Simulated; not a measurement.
# Sb2Y6, PBE: a self-consistent calculation at fixed positions

Program: an electronic-structure code (development build), plane waves with its own PAW datasets. The cell is a known structure type with other elements put in, then strained and with its atoms displaced. It was generated, and needn't be a real material.

## Input

Lengths are in Å, energies in eV and positions fractional. Keys for the starting density, mixing and convergence are left out.

```yaml
crystal:
  lattice:
    - [5.94294, 0.060436, 0.021884]
    - [0.060436, 6.091597, 0.038979]
    - [0.021884, 0.038979, 5.990108]
  atoms:
    - { symbol: Sb, position: [0.998987, 0.993546, 0.991278] }
    - { symbol: Sb, position: [0.501749, 0.503306, 0.477587] }
    - { symbol: "Y", position: [0.267364, 0.006953, 0.512436] }
    - { symbol: "Y", position: [0.493134, 0.747854, 0.993915] }
    - { symbol: "Y", position: [0.747348, 0.005638, 0.499281] }
    - { symbol: "Y", position: [0.480345, 0.249415, 0.004474] }
    - { symbol: "Y", position: [0.99031, 0.502014, 0.757594] }
    - { symbol: "Y", position: [0.000522, 0.51119, 0.244802] }
kpoints:
  mp_grid: { grid: [3, 3, 3], shift: [0.0, 0.5, 0.0] }
magnetization:
  spin_polarized: false
scf:
  occupations: { method: methfessel_paxton, width: 0.0678 }
  lower_state_search: "off"
hamiltonian:
  pseudopotentials: { kind: paw }
  xc: pbe
basis:
  ecutwfc: 420
```

## Result

- Free energy: -36064.1584 eV per cell, -4508.0198 eV per atom (its zero depends on the PAW datasets)
- Energy extrapolated to zero smearing: -36064.1582 eV per cell
- Valence electrons: 96
- k-points at the start of the run: 14
- Spin: not polarised

Electrons near each atom are the smooth valence density's integral over a sphere (radii in Å: Sb 1.40, Y 1.40). The spheres may overlap, only waves up to 11 Å⁻¹ are summed, and the values aren't ionic charges.

| Atom | Electrons |
|---|---|
| Sb 1 | 13.17 |
| Sb 2 | 13.17 |
| Y 3 | 9.01 |
| Y 4 | 8.99 |
| Y 5 | 8.99 |
| Y 6 | 8.99 |
| Y 7 | 8.98 |
| Y 8 | 8.99 |

Long-wave Fourier components of the smooth valence density, as its integral over the cell times exp(-iG·r), in electrons:

| h k l | d, Å | Re | Im |
|---|---|---|---|
| 0 1 0 | 6.090 | -0.08 | 0.84 |
| 0 0 1 | 5.990 | 0.86 | -0.38 |
| 1 0 0 | 5.942 | -1.06 | -0.70 |
| 0 1 1 | 4.298 | 7.05 | 3.59 |
| 1 1 0 | 4.296 | 6.36 | 0.40 |
| 0 1 -1 | 4.243 | 7.10 | -1.91 |
| 1 0 1 | 4.234 | 9.39 | 0.74 |
| 1 -1 0 | 4.211 | 7.65 | -1.24 |
| 1 0 -1 | 4.203 | 9.11 | -3.35 |
| 1 1 1 | 3.515 | 1.55 | -0.24 |
| 1 1 -1 | 3.468 | -1.59 | 1.56 |
| 1 -1 -1 | 3.451 | 0.68 | 0.47 |
| 1 -1 1 | 3.439 | 1.00 | -1.35 |
| 0 2 0 | 3.045 | 29.0 | -1.56 |

This state isn't known to be the ground state.
